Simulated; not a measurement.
# K2ScF6Na, PBE: a self-consistent calculation at fixed positions

Program: an electronic-structure code (development build), plane waves with its own PAW datasets. The cell is strained, with displaced atoms. It was generated, and needn't be a real material.

## Input

Lengths are in Å, energies in eV and positions fractional. Keys for the starting density, mixing and convergence are left out.

```yaml
crystal:
  lattice:
    - [0.126739, 3.956394, 4.099203]
    - [4.490824, -0.093702, 4.319644]
    - [4.484768, 4.17078, -0.087647]
  atoms:
    - { symbol: K, position: [0.272863, 0.243548, 0.244799] }
    - { symbol: K, position: [0.749888, 0.758568, 0.764433] }
    - { symbol: Sc, position: [0.000744, 0.02082, 0.985322] }
    - { symbol: F, position: [0.780364, 0.1929, 0.245306] }
    - { symbol: F, position: [0.204464, 0.79586, 0.213508] }
    - { symbol: F, position: [0.225642, 0.78785, 0.766982] }
    - { symbol: F, position: [0.780121, 0.209729, 0.775381] }
    - { symbol: F, position: [0.257528, 0.229433, 0.712735] }
    - { symbol: F, position: [0.753338, 0.757715, 0.248665] }
    - { symbol: Na, position: [0.521049, 0.494777, 0.477377] }
kpoints:
  mp_grid: { grid: [4, 4, 4], shift: [0.0, 0.0, 0.5] }
magnetization:
  spin_polarized: false
scf:
  occupations: { method: fermi_dirac }
  lower_state_search: "off"
hamiltonian:
  pseudopotentials: { kind: paw }
  xc: pbe
basis:
  ecutwfc: 420
```

## Result

- Free energy: -11562.8131 eV per cell, -1156.2813 eV per atom (its zero depends on the PAW datasets)
- Energy extrapolated to zero smearing: -11562.8131 eV per cell
- Valence electrons: 80
- k-points at the start of the run: 32
- Spin: not polarised

Electrons near each atom are the smooth valence density's integral over a sphere (radii in Å: K 1.40, Sc 1.40, F 0.96, Na 1.40). The spheres may overlap, only waves up to 11 Å⁻¹ are summed, and the values aren't ionic charges.

| Atom | Electrons |
|---|---|
| K 1 | 7.81 |
| K 2 | 7.81 |
| Sc 3 | 11.25 |
| F 4 | 6.75 |
| F 5 | 6.80 |
| F 6 | 6.73 |
| F 7 | 6.81 |
| F 8 | 6.73 |
| F 9 | 6.71 |
| Na 10 | 8.44 |

Long-wave Fourier components of the smooth valence density, as its integral over the cell times exp(-iG·r), in electrons:

| h k l | d, Å | Re | Im |
|---|---|---|---|
| 0 1 0 | 5.039 | 9.87 | -1.06 |
| 0 0 1 | 5.035 | 3.54 | -0.50 |
| 1 1 1 | 4.880 | 7.23 | -0.12 |
| 1 0 0 | 4.695 | 4.76 | 1.14 |
| 0 1 1 | 4.421 | 15.6 | 3.48 |
| 1 1 0 | 4.243 | 14.9 | 0.04 |
| 1 0 1 | 4.101 | 16.2 | 1.43 |
| 1 2 1 | 3.112 | 14.0 | -3.73 |
| 0 1 -1 | 3.065 | 12.9 | 0.59 |
| 1 1 2 | 3.053 | 12.2 | 2.14 |
| 1 0 -1 | 3.013 | 12.2 | -1.21 |
| 1 -1 0 | 2.963 | 14.2 | -1.63 |
| 2 1 1 | 2.845 | 12.4 | -4.89 |
| 1 2 2 | 2.664 | -0.06 | -0.98 |

This state isn't known to be the ground state.
